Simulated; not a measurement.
# K2Cl2, PBE: a self-consistent calculation at fixed positions

Program: an electronic-structure code (development build), plane waves with its own PAW datasets. The cell is strained, with displaced atoms. It was generated, and needn't be a real material.

## Input

Lengths are in Å, energies in eV and positions fractional. Keys for the starting density, mixing and convergence are left out.

```yaml
crystal:
  lattice:
    - [-3.299729, 0.010968, 3.311025]
    - [3.297702, 0.00321, 3.308998]
    - [-0.007758, 6.60834, 0.014178]
  atoms:
    - { symbol: K, position: [0.993216, 0.028472, 0.995779] }
    - { symbol: K, position: [0.475253, 0.44169, 0.50714] }
    - { symbol: Cl, position: [0.051995, 0.044355, 0.496593] }
    - { symbol: Cl, position: [0.456982, 0.544185, 0.989843] }
kpoints:
  mp_grid: { grid: [4, 4, 3], shift: [0.0, 0.5, 0.0] }
magnetization:
  spin_polarized: false
scf:
  occupations: { method: fermi_dirac }
  lower_state_search: "off"
hamiltonian:
  pseudopotentials: { kind: paw }
  xc: pbe
basis:
  ecutwfc: 420
```

## Result

- Free energy: -5242.1643 eV per cell, -1310.5411 eV per atom (its zero depends on the PAW datasets)
- Energy extrapolated to zero smearing: -5242.1643 eV per cell
- Valence electrons: 32
- k-points at the start of the run: 24
- Spin: not polarised

Electrons near each atom are the smooth valence density's integral over a sphere (radii in Å: K 1.40, Cl 1.28). The spheres may overlap, only waves up to 11 Å⁻¹ are summed, and the values aren't ionic charges.

| Atom | Electrons |
|---|---|
| K 1 | 7.80 |
| K 2 | 7.84 |
| Cl 3 | 6.23 |
| Cl 4 | 6.20 |

Long-wave Fourier components of the smooth valence density, as its integral over the cell times exp(-iG·r), in electrons:

| h k l | d, Å | Re | Im |
|---|---|---|---|
| 0 0 1 | 6.608 | -0.01 | 0.81 |
| 1 0 0 | 4.674 | -0.02 | -4.01 |
| 0 1 0 | 4.672 | 0.32 | -3.62 |
| 1 0 1 | 3.825 | 3.08 | 0.96 |
| 0 1 1 | 3.817 | 2.54 | 3.21 |
| 0 1 -1 | 3.812 | 2.51 | 4.18 |
| 1 0 -1 | 3.808 | 2.92 | 1.95 |
| 1 1 0 | 3.310 | 17.6 | -0.38 |
| 0 0 2 | 3.304 | 19.0 | 0.49 |
| 1 -1 0 | 3.299 | 18.2 | 1.98 |
| 1 1 1 | 2.965 | 1.10 | -0.69 |
| 1 1 -1 | 2.954 | 1.36 | -1.68 |
| 1 -1 1 | 2.954 | -0.64 | 4.57 |
| 1 -1 -1 | 2.949 | -0.43 | 3.63 |

This state isn't known to be the ground state.
